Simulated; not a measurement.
# DyPb2In, ωPBEh: a self-consistent calculation at fixed positions

Program: an electronic-structure code (development build), plane waves with its own PAW datasets. The cell is a known structure type with other elements put in, then strained and with its atoms displaced. It was generated, and needn't be a real material.

## Input

Lengths are in Å, energies in eV and positions fractional. Keys for the starting density, mixing and convergence are left out.

```yaml
crystal:
  lattice:
    - [0.117845, 3.726137, 3.789162]
    - [3.753709, 0.093456, 3.813551]
    - [3.733624, 3.730441, 0.113541]
  atoms:
    - { symbol: Dy, position: [0.981975, 0.926624, 0.064271], spin: 5.0 }
    - { symbol: Pb, position: [0.321467, 0.300926, 0.17006] }
    - { symbol: Pb, position: [0.741084, 0.757466, 0.724131] }
    - { symbol: In, position: [0.456917, 0.527262, 0.534969] }
kpoints:
  mp_grid: { grid: [3, 3, 3], shift: [0, 0, 0] }
magnetization:
  spin_polarized: true
scf:
  occupations: { method: fermi_dirac }
hamiltonian:
  pseudopotentials: { kind: paw }
  xc: wpbeh
basis:
  ecutwfc: 420
```

## Result

The hybrid ran on the mesh above. Its free energy and density were then corrected to a 4×4×4 mesh, by adding the change that a PBE run showed between the two meshes.

- Free energy: -39992.1055 eV per cell, -9998.0264 eV per atom (its zero depends on the PAW datasets)
- Valence electrons: 61
- k-points at the start of the run: 14
- Spin: collinear
- Total spin moment of the cell: about 5.1 μB

Electrons near each atom are the smooth valence density's integral over a sphere (radii in Å: Dy 1.40, Pb 1.40, In 1.40). The spheres may overlap, only waves up to 11 Å⁻¹ are summed, and the values aren't ionic charges. The spin moments are the program's own, from other spheres that don't overlap.

| Atom | Electrons | Spin moment, μB |
|---|---|---|
| Dy 1 | 17.89 | 5.06 |
| Pb 2 | 12.31 | 0.00 |
| Pb 3 | 12.21 | 0.00 |
| In 4 | 11.50 | 0.00 |

Long-wave Fourier components of the smooth valence density, as its integral over the cell times exp(-iG·r), in electrons:

| h k l | d, Å | Re | Im |
|---|---|---|---|
| 1 1 1 | 4.401 | 9.97 | 3.66 |
| 0 1 0 | 4.255 | 1.47 | 9.01 |
| 0 0 1 | 4.227 | 7.78 | -2.91 |
| 1 0 0 | 4.218 | 0.98 | 0.17 |
| 1 1 0 | 3.742 | 5.11 | 15.1 |
| 0 1 1 | 3.682 | 4.45 | -5.23 |
| 1 0 1 | 3.680 | 4.54 | -6.10 |
| 1 2 1 | 2.674 | 27.7 | 2.00 |
| 2 1 1 | 2.655 | 28.8 | 1.40 |
| 1 1 2 | 2.637 | 29.6 | -1.24 |
| 0 1 -1 | 2.594 | 24.2 | 2.87 |
| 1 0 -1 | 2.578 | 25.1 | 2.78 |
| 1 -1 0 | 2.570 | 28.4 | -1.11 |
| 2 2 1 | 2.293 | -3.92 | 9.44 |

This state isn't known to be the ground state. A hybrid can settle in a wrong state on a partly filled d or f shell, so these values are doubtful.
